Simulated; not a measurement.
# CdNi3N, r2SCAN: a self-consistent calculation at fixed positions

Program: an electronic-structure code (development build), plane waves with its own PAW datasets. The cell matches entry 1563188 of the Crystallography Open Database, at 0.982 times its volume per atom.

## Input

Lengths are in Å, energies in eV and positions fractional. Keys for the starting density, mixing and convergence are left out.

```yaml
crystal:
  lattice:
    - [3.82489187, 0.0, 0.0]
    - [0.0, 3.82489187, 0.0]
    - [0.0, 0.0, 3.82489187]
  atoms:
    - { symbol: Cd, position: [0.0, 0.0, 0.0] }
    - { symbol: Ni, position: [0.0, 0.5, 0.5] }
    - { symbol: Ni, position: [0.5, 0.0, 0.5] }
    - { symbol: Ni, position: [0.5, 0.5, 0.0] }
    - { symbol: "N", position: [0.5, 0.5, 0.5] }
kpoints:
  mp_grid: { grid: [5, 5, 5], shift: [0.5, 0.5, 0.5] }
magnetization:
  spin_polarized: false
scf:
  occupations: { method: fermi_dirac }
  lower_state_search: "off"
hamiltonian:
  pseudopotentials: { kind: paw }
  xc: r2scan
basis:
  ecutwfc: 500
```

## Result

- Free energy: -26189.4124 eV per cell, -5237.8825 eV per atom (its zero depends on the PAW datasets)
- Energy extrapolated to zero smearing: -26189.3566 eV per cell
- Valence electrons: 79
- k-points at the start of the run: 10
- Spin: not polarised

Electrons near each atom are the smooth valence density's integral over a sphere (radii in Å: Cd 1.40, Ni 1.38, N 1.02). The spheres may overlap, only waves up to 11 Å⁻¹ are summed, and the values aren't ionic charges.

| Atom | Electrons |
|---|---|
| Cd 1 | 19.10 |
| Ni 2 | 18.21 |
| Ni 3 | 18.21 |
| Ni 4 | 18.21 |
| N 5 | 5.11 |

Long-wave Fourier components of the smooth valence density, as its integral over the cell times exp(-iG·r), in electrons:

| h k l | d, Å | Re | Im |
|---|---|---|---|
| 0 0 1 | 3.825 | -3.42 | 0.00 |
| 0 1 0 | 3.825 | -3.42 | 0.00 |
| 1 0 0 | 3.825 | -3.42 | 0.00 |
| 0 1 1 | 2.705 | 2.53 | 0.00 |
| 0 1 -1 | 2.705 | 2.53 | 0.00 |
| 1 0 1 | 2.705 | 2.53 | 0.00 |
| 1 0 -1 | 2.705 | 2.53 | 0.00 |
| 1 1 0 | 2.705 | 2.53 | 0.00 |
| 1 -1 0 | 2.705 | 2.53 | 0.00 |
| 1 1 1 | 2.208 | 42.0 | 0.00 |
| 1 1 -1 | 2.208 | 42.0 | 0.00 |
| 1 -1 1 | 2.208 | 42.0 | 0.00 |
| 1 -1 -1 | 2.208 | 42.0 | 0.00 |
| 0 0 2 | 1.912 | 41.0 | 0.00 |

This state isn't known to be the ground state.
